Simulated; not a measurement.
# CoN2C2S2, a composed functional: a self-consistent calculation at fixed positions

Program: an electronic-structure code (development build), plane waves with its own PAW datasets. The cell is a known structure type with other elements put in, at an estimated volume. It was generated, and needn't be a real material.

## Input

Lengths are in Å, energies in eV and positions fractional. Keys for the starting density, mixing and convergence are left out.

```yaml
crystal:
  lattice:
    - [0.0, 3.59551724, 0.0]
    - [5.21958479, -1.79775912, 0.0]
    - [1.84206063, 0.0, -5.83907034]
  atoms:
    - { symbol: Co, position: [0.0, 0.0, 0.0] }
    - { symbol: "N", position: [0.8675, 0.735, 0.8301] }
    - { symbol: "N", position: [0.1325, 0.265, 0.1699] }
    - { symbol: C, position: [0.7633, 0.5266, 0.7914] }
    - { symbol: C, position: [0.2367, 0.4734, 0.2086] }
    - { symbol: S, position: [0.6222, 0.2444, 0.7457] }
    - { symbol: S, position: [0.3778, 0.7556, 0.2543] }
kpoints:
  mp_grid: { grid: [5, 4, 3], shift: [0.0, 0.0, 0.5] }
magnetization:
  spin_polarized: false
scf:
  occupations: { method: gaussian, width: 0.2504 }
  lower_state_search: "off"
hamiltonian:
  pseudopotentials: { kind: paw }
  xc:
    exchange: { pbe: { weight: 1.0, kappa: 1.158, mu: 0.1051 } }
    correlation: pbe
basis:
  ecutwfc: 420
```

## Result

- Free energy: -8079.2805 eV per cell, -1154.1829 eV per atom (its zero depends on the PAW datasets)
- Energy extrapolated to zero smearing: -8079.2044 eV per cell
- Valence electrons: 47
- k-points at the start of the run: 31
- Spin: not polarised

Electrons near each atom are the smooth valence density's integral over a sphere (radii in Å: Co 1.39, N 1.02, C 1.06, S 1.32). The spheres may overlap, only waves up to 11 Å⁻¹ are summed, and the values aren't ionic charges.

| Atom | Electrons |
|---|---|
| Co 1 | 16.84 |
| N 2 | 5.29 |
| N 3 | 5.29 |
| C 4 | 4.90 |
| C 5 | 4.90 |
| S 6 | 5.76 |
| S 7 | 5.76 |

Long-wave Fourier components of the smooth valence density, as its integral over the cell times exp(-iG·r), in electrons:

| h k l | d, Å | Re | Im |
|---|---|---|---|
| 0 0 1 | 5.839 | 21.3 | 0.00 |
| 0 1 0 | 4.978 | 8.23 | 0.00 |
| 0 1 1 | 4.518 | 12.6 | 0.00 |
| 1 0 0 | 3.382 | 14.2 | 0.00 |
| 1 -1 0 | 3.382 | 14.2 | 0.00 |
| 0 1 -1 | 3.326 | 12.6 | 0.00 |
| 1 0 1 | 3.065 | 2.60 | 0.00 |
| 1 -1 -1 | 3.065 | 2.60 | 0.00 |
| 0 1 2 | 2.933 | 10.2 | 0.00 |
| 0 0 2 | 2.920 | 0.39 | 0.00 |
| 1 0 -1 | 2.805 | 25.4 | 0.00 |
| 1 -1 1 | 2.805 | 25.4 | 0.00 |
| 0 2 1 | 2.587 | 12.3 | 0.00 |
| 0 2 0 | 2.489 | 5.47 | 0.00 |

This state isn't known to be the ground state.
